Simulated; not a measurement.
# Ge2Fe4, r2SCAN: a self-consistent calculation at fixed positions

Program: an electronic-structure code (development build), plane waves with its own PAW datasets. The cell is a slab in vacuum. It was generated, and needn't be a real material.

## Input

Lengths are in Å, energies in eV and positions fractional. Keys for the starting density, mixing and convergence are left out.

```yaml
crystal:
  lattice:
    - [3.881714, 0.0, 0.0]
    - [-0.248222, 4.820197, 0.0]
    - [0.0, 0.0, 19.41044493]
  atoms:
    - { symbol: Ge, position: [0.040327, 0.250128, 0.51091154] }
    - { symbol: Ge, position: [0.636347, 0.726677, 0.43790856] }
    - { symbol: Fe, position: [0.10876, 0.789369, 0.50459079] }
    - { symbol: Fe, position: [0.526436, 0.270497, 0.46091355] }
    - { symbol: Fe, position: [0.535811, 0.048228, 0.56209144] }
    - { symbol: Fe, position: [0.570177, 0.488963, 0.557315] }
kpoints:
  mp_grid: { grid: [5, 4, 1], shift: [0.0, 0.5, 0.0] }
magnetization:
  spin_polarized: false
scf:
  occupations: { method: gaussian, width: 0.07 }
  lower_state_search: "off"
hamiltonian:
  pseudopotentials: { kind: paw }
  xc: r2scan
efield:
  axis: 3
  dipole_correction: true
  amplitude: -0.258
basis:
  ecutwfc: 500
```

## Result

- Free energy: -26539.2685 eV per cell, -4423.2114 eV per atom (its zero depends on the PAW datasets)
- Energy extrapolated to zero smearing: -26539.2484 eV per cell
- Valence electrons: 92
- k-points at the start of the run: 10
- Spin: not polarised

Electrons near each atom are the smooth valence density's integral over a sphere (radii in Å: Ge 1.40, Fe 1.40). The spheres may overlap, only waves up to 11 Å⁻¹ are summed, and the values aren't ionic charges.

| Atom | Electrons |
|---|---|
| Ge 1 | 13.90 |
| Ge 2 | 13.19 |
| Fe 3 | 16.07 |
| Fe 4 | 16.50 |
| Fe 5 | 16.09 |
| Fe 6 | 16.17 |

Long-wave Fourier components of the smooth valence density, as its integral over the cell times exp(-iG·r), in electrons:

| h k l | d, Å | Re | Im |
|---|---|---|---|
| 0 0 1 | 19.410 | -87.3 | 3.94 |
| 0 0 2 | 9.705 | 74.3 | -7.08 |
| 0 0 3 | 6.470 | -55.8 | 8.87 |
| 0 0 4 | 4.853 | 35.2 | -9.09 |
| 0 1 0 | 4.820 | -0.73 | -5.53 |
| 0 1 1 | 4.678 | 4.11 | 6.90 |
| 0 1 -1 | 4.678 | -2.82 | 4.22 |
| 0 1 2 | 4.317 | -6.37 | -7.97 |
| 0 1 -2 | 4.317 | 5.62 | -3.24 |
| 0 0 5 | 3.882 | -16.0 | 7.85 |
| 1 0 0 | 3.877 | -23.4 | 7.81 |
| 0 1 3 | 3.865 | 6.89 | 8.38 |
| 0 1 -3 | 3.865 | -7.01 | 2.64 |
| 1 0 1 | 3.801 | 21.8 | -8.55 |

This state isn't known to be the ground state.
